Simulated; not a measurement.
# Cu2Na2O6, r2SCAN: a self-consistent calculation at fixed positions

Program: an electronic-structure code (development build), plane waves with its own PAW datasets. The cell is a crystal's, with a point defect. It was generated, and needn't be a real material.

## Input

Lengths are in Å, energies in eV and positions fractional. Keys for the starting density, mixing and convergence are left out.

```yaml
crystal:
  lattice:
    - [2.784587, 4.266196, 0.02723]
    - [2.816602, -4.287253, -0.006374]
    - [2.326822, -0.029877, -5.381734]
  atoms:
    - { symbol: Cu, position: [0.656576, 0.389196, 0.999246] }
    - { symbol: Cu, position: [0.382576, 0.673679, 0.008299] }
    - { symbol: Na, position: [0.1365, 0.857129, 0.443498] }
    - { symbol: Na, position: [0.77721, 0.165333, 0.491879] }
    - { symbol: O, position: [0.305674, 0.020337, 0.815657] }
    - { symbol: O, position: [0.015091, 0.671543, 0.22257] }
    - { symbol: O, position: [0.629222, 0.926232, 0.223827] }
    - { symbol: O, position: [0.052493, 0.379919, 0.777106] }
    - { symbol: O, position: [0.725064, 0.740022, 0.83505] }
    - { symbol: O, position: [0.244831, 0.233731, 0.157681] }
kpoints:
  mp_grid: { grid: [4, 4, 4], shift: [0.5, 0.0, 0.0] }
magnetization:
  spin_polarized: false
scf:
  occupations: { method: gaussian, width: 0.0752 }
  lower_state_search: "off"
hamiltonian:
  pseudopotentials: { kind: paw }
  xc: r2scan
basis:
  ecutwfc: 500
```

## Result

- Free energy: -19633.3901 eV per cell, -1963.3390 eV per atom (its zero depends on the PAW datasets)
- Energy extrapolated to zero smearing: -19633.3654 eV per cell
- Valence electrons: 92
- k-points at the start of the run: 32
- Spin: not polarised

Electrons near each atom are the smooth valence density's integral over a sphere (radii in Å: Cu 1.40, Na 1.40, O 0.95). The spheres may overlap, only waves up to 11 Å⁻¹ are summed, and the values aren't ionic charges.

| Atom | Electrons |
|---|---|
| Cu 1 | 19.22 |
| Cu 2 | 19.33 |
| Na 3 | 9.00 |
| Na 4 | 8.36 |
| O 5 | 5.29 |
| O 6 | 5.44 |
| O 7 | 5.34 |
| O 8 | 5.29 |
| O 9 | 5.76 |
| O 10 | 5.51 |

Long-wave Fourier components of the smooth valence density, as its integral over the cell times exp(-iG·r), in electrons:

| h k l | d, Å | Re | Im |
|---|---|---|---|
| 0 0 1 | 5.390 | 29.7 | -4.27 |
| 0 1 0 | 4.419 | -7.74 | 6.20 |
| 1 0 0 | 4.404 | -10.7 | 0.96 |
| 1 -1 0 | 4.277 | -10.5 | -2.65 |
| 0 1 1 | 4.191 | -21.4 | 1.54 |
| 1 0 1 | 4.154 | -28.1 | -1.69 |
| 1 -1 -1 | 3.363 | 5.98 | -1.41 |
| 1 -1 1 | 3.337 | 3.29 | 2.32 |
| 1 0 -1 | 2.962 | -22.0 | -0.59 |
| 0 1 -1 | 2.958 | -27.1 | 7.27 |
| 1 1 1 | 2.789 | 18.0 | -16.0 |
| 0 1 2 | 2.758 | -17.9 | 3.45 |
| 1 0 2 | 2.740 | -18.9 | 8.87 |
| 0 0 2 | 2.695 | 20.5 | 5.02 |

This state isn't known to be the ground state.
